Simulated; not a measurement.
# Re2O12Mg2Sr4, PBE: a self-consistent calculation at fixed positions

Program: an electronic-structure code (development build), plane waves with its own PAW datasets. The cell is a slab in vacuum. It was generated, and needn't be a real material.

## Input

Lengths are in Å, energies in eV and positions fractional. Keys for the starting density, mixing and convergence are left out.

```yaml
crystal:
  lattice:
    - [5.677146, 0.0, 0.0]
    - [0.034505, 5.42332, 0.0]
    - [0.0, 0.0, 18.978335]
  atoms:
    - { symbol: Re, position: [0.364703, 0.363497, 0.150252] }
    - { symbol: Re, position: [0.870063, 0.871619, 0.359727] }
    - { symbol: O, position: [0.629147, 0.634163, 0.152615] }
    - { symbol: O, position: [0.134707, 0.102359, 0.359969] }
    - { symbol: O, position: [0.61479, 0.122125, 0.157177] }
    - { symbol: O, position: [0.084301, 0.610432, 0.365298] }
    - { symbol: O, position: [0.137092, 0.12092, 0.153779] }
    - { symbol: O, position: [0.642322, 0.617506, 0.362227] }
    - { symbol: O, position: [0.138612, 0.614081, 0.1598] }
    - { symbol: O, position: [0.629758, 0.108329, 0.364383] }
    - { symbol: Mg, position: [0.883351, 0.879001, 0.152337] }
    - { symbol: Mg, position: [0.38235, 0.359649, 0.363255] }
    - { symbol: O, position: [0.373862, 0.370771, 0.047847] }
    - { symbol: O, position: [0.881064, 0.864383, 0.257552] }
    - { symbol: O, position: [0.891921, 0.891751, 0.05933] }
    - { symbol: O, position: [0.377063, 0.370881, 0.25445] }
    - { symbol: Sr, position: [0.885637, 0.382707, 0.051094] }
    - { symbol: Sr, position: [0.407378, 0.873811, 0.257896] }
    - { symbol: Sr, position: [0.366788, 0.879915, 0.051842] }
    - { symbol: Sr, position: [0.896814, 0.347074, 0.262608] }
kpoints:
  mp_grid: { grid: [3, 4, 1], shift: [0.5, 0.0, 0.0] }
magnetization:
  spin_polarized: false
scf:
  occupations: { method: fermi_dirac }
  lower_state_search: "off"
hamiltonian:
  pseudopotentials: { kind: paw }
  xc: pbe
basis:
  ecutwfc: 420
```

## Result

- Free energy: -46583.4129 eV per cell, -2329.1706 eV per atom (its zero depends on the PAW datasets)
- Energy extrapolated to zero smearing: -46583.2505 eV per cell
- Valence electrons: 162
- k-points at the start of the run: 7
- Spin: not polarised

Electrons near each atom are the smooth valence density's integral over a sphere (radii in Å: Re 1.40, O 0.95, Mg 1.40, Sr 1.40). The spheres may overlap, only waves up to 11 Å⁻¹ are summed, and the values aren't ionic charges.

| Atom | Electrons |
|---|---|
| Re 1 | 14.63 |
| Re 2 | 14.49 |
| O 3 | 5.67 |
| O 4 | 5.69 |
| O 5 | 5.74 |
| O 6 | 5.70 |
| O 7 | 5.80 |
| O 8 | 5.71 |
| O 9 | 5.76 |
| O 10 | 5.74 |
| Mg 11 | 10.71 |
| Mg 12 | 9.65 |
| O 13 | 5.67 |
| O 14 | 5.71 |
| O 15 | 5.64 |
| O 16 | 5.72 |
| Sr 17 | 7.99 |
| Sr 18 | 8.06 |
| Sr 19 | 8.01 |
| Sr 20 | 8.06 |

Long-wave Fourier components of the smooth valence density, as its integral over the cell times exp(-iG·r), in electrons:

| h k l | d, Å | Re | Im |
|---|---|---|---|
| 0 0 1 | 18.978 | 24.2 | -118 |
| 0 0 2 | 9.489 | -30.1 | -12.8 |
| 0 0 3 | 6.326 | 14.5 | -29.9 |
| 1 0 0 | 5.677 | 1.68 | -0.34 |
| 1 0 1 | 5.439 | -2.18 | -7.16 |
| 1 0 -1 | 5.439 | -2.85 | -5.16 |
| 0 1 0 | 5.423 | 3.07 | -1.49 |
| 0 1 1 | 5.215 | -3.00 | -6.08 |
| 0 1 -1 | 5.215 | -1.30 | -0.78 |
| 1 0 2 | 4.872 | -7.42 | 3.21 |
| 1 0 -2 | 4.872 | 8.37 | -5.04 |
| 0 0 4 | 4.745 | -39.9 | -15.4 |
| 0 1 2 | 4.709 | -5.31 | 3.02 |
| 0 1 -2 | 4.709 | 2.71 | -2.93 |

This state isn't known to be the ground state.
